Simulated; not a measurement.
# HoSn3, PBE with spin-orbit coupling: a self-consistent calculation at fixed positions

Program: an electronic-structure code (development build), plane waves with its own PAW datasets. The cell is strained, with displaced atoms. It was generated, and needn't be a real material.

## Input

Lengths are in Å, energies in eV and positions fractional. Keys for the starting density, mixing and convergence are left out.

```yaml
crystal:
  lattice:
    - [4.549208, 0.029981, -0.01586]
    - [0.029981, 4.454388, 0.045241]
    - [-0.01586, 0.045241, 4.582529]
  atoms:
    - { symbol: Ho, position: [0.031926, 0.017781, 0.95737], spin: 4, spin_axis: [-0.00346, 0.00987, 0.99995] }
    - { symbol: Sn, position: [0.977926, 0.484754, 0.545632] }
    - { symbol: Sn, position: [0.444245, 0.97439, 0.560385] }
    - { symbol: Sn, position: [0.456205, 0.535502, 0.039436] }
kpoints:
  mp_grid: { grid: [4, 4, 4], shift: [0.5, 0.5, 0.0] }
magnetization:
  noncollinear: true
  spin_orbit: true
scf:
  occupations: { method: fermi_dirac, width: 0.0479 }
hamiltonian:
  pseudopotentials: { kind: paw_fr }
  xc: pbe
basis:
  ecutwfc: 420
```

## Result

- Free energy: -29411.4990 eV per cell, -7352.8748 eV per atom (its zero depends on the PAW datasets)
- Energy extrapolated to zero smearing: -29411.4846 eV per cell
- Valence electrons: 63
- k-points at the start of the run: 64
- Spin: spinor wavefunctions
- Total spin moment of the cell: about (0.2, -2.4, 2.1) μB

Electrons near each atom are the smooth valence density's integral over a sphere (radii in Å: Ho 1.40, Sn 1.40). The spheres may overlap, only waves up to 11 Å⁻¹ are summed, and the values aren't ionic charges. The spin moments are the program's own, under a smooth weight round each atom that overlaps its neighbours', so an atom can show some of a neighbour's spin and they needn't add up to the total.

| Atom | Electrons | Spin moment (x, y, z), μB |
|---|---|---|
| Ho 1 | 19.17 | 0.23, -2.35, 2.09 |
| Sn 2 | 12.37 | 0.00, 0.00, 0.00 |
| Sn 3 | 12.44 | 0.00, 0.00, 0.00 |
| Sn 4 | 12.38 | 0.00, 0.00, 0.00 |

Long-wave Fourier components of the smooth valence density, as its integral over the cell times exp(-iG·r), in electrons:

| h k l | d, Å | Re | Im |
|---|---|---|---|
| 0 0 1 | 4.582 | 6.42 | 8.93 |
| 1 0 0 | 4.549 | 6.75 | -8.53 |
| 0 1 0 | 4.453 | 6.18 | 1.15 |
| 1 0 -1 | 3.240 | 3.61 | -8.68 |
| 0 1 1 | 3.226 | 6.29 | 6.44 |
| 1 0 1 | 3.217 | 5.56 | 1.75 |
| 1 1 0 | 3.204 | 6.12 | -10.2 |
| 0 1 -1 | 3.162 | 4.98 | -6.66 |
| 1 -1 0 | 3.161 | 4.49 | 0.80 |
| 1 1 1 | 2.637 | 33.7 | -1.37 |
| 1 -1 -1 | 2.626 | 29.5 | 6.75 |
| 1 1 -1 | 2.614 | 27.7 | 4.51 |
| 1 -1 1 | 2.579 | 32.4 | 0.86 |
| 0 0 2 | 2.291 | 24.4 | -5.01 |

This state isn't known to be the ground state. An open f shell has many self-consistent states, and a run often ends in a higher one.
